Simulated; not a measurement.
# Te4Au4Pt4, a composed functional +U: a self-consistent calculation at fixed positions

Program: an electronic-structure code (development build), plane waves with its own PAW datasets. The cell is a known structure type with other elements put in, at an estimated volume. It was generated, and needn't be a real material.

## Input

Lengths are in Å, energies in eV and positions fractional. Keys for the starting density, mixing and convergence are left out.

```yaml
crystal:
  lattice:
    - [6.522157, 0.0, 0.0]
    - [0.0, 6.799703, 0.0]
    - [-1.812023, 0.0, 6.211523]
  atoms:
    - { symbol: Te, position: [0.672, 0.1301, 0.991] }
    - { symbol: Te, position: [0.328, 0.6301, 0.509] }
    - { symbol: Te, position: [0.328, 0.8699, 0.009] }
    - { symbol: Te, position: [0.672, 0.3699, 0.491] }
    - { symbol: Au, position: [0.4654, 0.1395, 0.237] }
    - { symbol: Au, position: [0.5346, 0.6395, 0.263] }
    - { symbol: Au, position: [0.5346, 0.8605, 0.763] }
    - { symbol: Au, position: [0.4654, 0.3605, 0.737] }
    - { symbol: Pt, position: [0.1758, 0.0857, 0.3892] }
    - { symbol: Pt, position: [0.8242, 0.5857, 0.1108] }
    - { symbol: Pt, position: [0.8242, 0.9143, 0.6108] }
    - { symbol: Pt, position: [0.1758, 0.4143, 0.8892] }
kpoints:
  mp_grid: { grid: [3, 3, 3], shift: [0.0, 0.0, 0.0] }
magnetization:
  spin_polarized: false
scf:
  occupations: { method: tetrahedron }
  lower_state_search: "off"
hamiltonian:
  pseudopotentials: { kind: paw }
  xc:
    exchange: { pbe: { weight: 1.0, kappa: 0.999, mu: 0.2316 } }
    correlation: pbesol
  hubbard:
    projectors: all-electron-ortho-atomic
    sites: [{ species: Te, l: p, u_eff: 5.18 }]
basis:
  ecutwfc: 420
```

## Result

- Free energy: -131000.7694 eV per cell, -10916.7308 eV per atom (its zero depends on the PAW datasets)
- Valence electrons: 212
- k-points at the start of the run: 10
- Spin: not polarised

Electrons near each atom are the smooth valence density's integral over a sphere (radii in Å: Te 1.40, Au 1.40, Pt 1.40). The spheres may overlap, only waves up to 11 Å⁻¹ are summed, and the values aren't ionic charges.

| Atom | Electrons |
|---|---|
| Te 1 | 14.71 |
| Te 2 | 14.71 |
| Te 3 | 14.71 |
| Te 4 | 14.71 |
| Au 5 | 18.58 |
| Au 6 | 18.58 |
| Au 7 | 18.58 |
| Au 8 | 18.58 |
| Pt 9 | 16.81 |
| Pt 10 | 16.81 |
| Pt 11 | 16.81 |
| Pt 12 | 16.81 |

Eigenvalues of the Hubbard occupation matrices (for one spin):

- Te 1 5p: 0.66 0.71 0.80
- Te 2 5p: 0.66 0.71 0.80
- Te 3 5p: 0.66 0.71 0.80
- Te 4 5p: 0.66 0.71 0.80

Long-wave Fourier components of the smooth valence density, as its integral over the cell times exp(-iG·r), in electrons:

| h k l | d, Å | Re | Im |
|---|---|---|---|
| 1 0 0 | 6.261 | -62.8 | 0.00 |
| 1 1 0 | 4.606 | -4.57 | 0.00 |
| 1 -1 0 | 4.606 | 4.57 | 0.00 |
| 0 1 1 | 4.586 | -0.86 | 0.00 |
| 0 1 -1 | 4.586 | -0.86 | 0.00 |
| 1 1 -1 | 4.129 | 2.41 | 0.00 |
| 1 -1 -1 | 4.129 | 2.41 | 0.00 |
| 0 2 0 | 3.400 | 10.9 | 0.00 |
| 1 1 1 | 3.381 | -61.9 | 0.00 |
| 1 -1 1 | 3.381 | -61.9 | 0.00 |
| 1 0 -2 | 3.156 | -2.36 | 0.00 |
| 2 0 0 | 3.131 | -4.98 | 0.00 |
| 0 0 2 | 3.106 | -1.11 | 0.00 |
| 1 2 0 | 2.988 | 18.5 | 0.00 |

This state isn't known to be the ground state.
